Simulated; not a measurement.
# Cu3NbS4, PBE +U: a self-consistent calculation at fixed positions

Program: an electronic-structure code (development build), plane waves with its own PAW datasets. The cell is strained, with displaced atoms. It was generated, and needn't be a real material.

## Input

Lengths are in Å, energies in eV and positions fractional. Keys for the starting density, mixing and convergence are left out.

```yaml
crystal:
  lattice:
    - [5.440482, -0.003876, -0.017446]
    - [-0.003876, 5.490176, 0.00698]
    - [-0.017446, 0.00698, 5.43472]
  atoms:
    - { symbol: Cu, position: [0.516262, 0.989276, 0.964187], spin: 1, spin_axis: [-0.83965, 0.54308, 0.00752] }
    - { symbol: Cu, position: [0.988096, 0.487381, 0.029298], spin: 1, spin_axis: [0.96613, 0.2571, 0.02211] }
    - { symbol: Cu, position: [0.999858, 0.995419, 0.48599], spin: 1, spin_axis: [0.74876, 0.05418, 0.66063] }
    - { symbol: Nb, position: [0.984258, 0.99975, 0.997197], spin: 1, spin_axis: [0.46744, 0.87751, -0.10715] }
    - { symbol: S, position: [0.240402, 0.214231, 0.247559] }
    - { symbol: S, position: [0.250533, 0.769928, 0.766646] }
    - { symbol: S, position: [0.772904, 0.765201, 0.246352] }
    - { symbol: S, position: [0.775055, 0.237663, 0.752771] }
kpoints:
  mp_grid: { grid: [4, 4, 4], shift: [0.5, 0.5, 0.5] }
magnetization:
  noncollinear: true
  spin_orbit: false
scf:
  occupations: { method: fermi_dirac }
hamiltonian:
  pseudopotentials: { kind: paw }
  xc: pbe
  hubbard:
    projectors: all-electron-ortho-atomic
    sites:
      - { species: Cu, l: d, u_eff: 6.7 }
      - { species: Nb, l: d, u_eff: 2.52 }
basis:
  ecutwfc: 420
```

## Result

- Free energy: -28034.9076 eV per cell, -3504.3634 eV per atom (its zero depends on the PAW datasets)
- Energy extrapolated to zero smearing: -28034.9076 eV per cell
- Valence electrons: 94
- k-points at the start of the run: 64
- Spin: spinor wavefunctions, with every site's spin moment under 0.01 μB

Electrons near each atom are the smooth valence density's integral over a sphere (radii in Å: Cu 1.40, Nb 1.40, S 1.32). The spheres may overlap, only waves up to 11 Å⁻¹ are summed, and the values aren't ionic charges.

| Atom | Electrons |
|---|---|
| Cu 1 | 18.99 |
| Cu 2 | 18.83 |
| Cu 3 | 19.12 |
| Nb 4 | 12.09 |
| S 5 | 5.53 |
| S 6 | 5.52 |
| S 7 | 5.65 |
| S 8 | 5.62 |

Eigenvalues of the Hubbard occupation matrices (spin and orbital together):

- Cu 1 3d: 0.97 0.97 0.98 0.98 0.98 0.98 0.99 0.99 0.99 0.99
- Cu 2 3d: 0.97 0.97 0.98 0.98 0.99 0.99 0.99 0.99 0.99 0.99
- Cu 3 3d: 0.97 0.97 0.98 0.98 0.98 0.98 0.99 0.99 0.99 0.99
- Nb 4 4d: 0.38 0.38 0.39 0.39 0.45 0.45 0.46 0.46 0.46 0.46

Long-wave Fourier components of the smooth valence density, as the integral over the cell of the density times exp(-iG·r), in electrons:

| h k l | d, Å | Re | Im |
|---|---|---|---|
| 0 1 0 | 5.490 | 30.2 | 0.39 |
| 1 0 0 | 5.440 | 29.3 | 3.95 |
| 0 0 1 | 5.435 | 27.7 | -0.68 |
| 0 1 1 | 3.867 | -7.79 | 4.51 |
| 1 -1 0 | 3.867 | -7.24 | 2.82 |
| 1 1 0 | 3.862 | -7.12 | -1.49 |
| 0 1 -1 | 3.857 | -7.17 | -5.11 |
| 1 0 -1 | 3.857 | -7.13 | 11.3 |
| 1 0 1 | 3.833 | -7.46 | -4.61 |
| 1 -1 -1 | 3.160 | -35.5 | 16.6 |
| 1 1 -1 | 3.152 | -36.5 | -10.8 |
| 1 1 1 | 3.144 | -36.5 | 7.70 |
| 1 -1 1 | 3.141 | -38.4 | -9.29 |
| 0 2 0 | 2.745 | 39.4 | 4.59 |

This state isn't known to be the ground state.
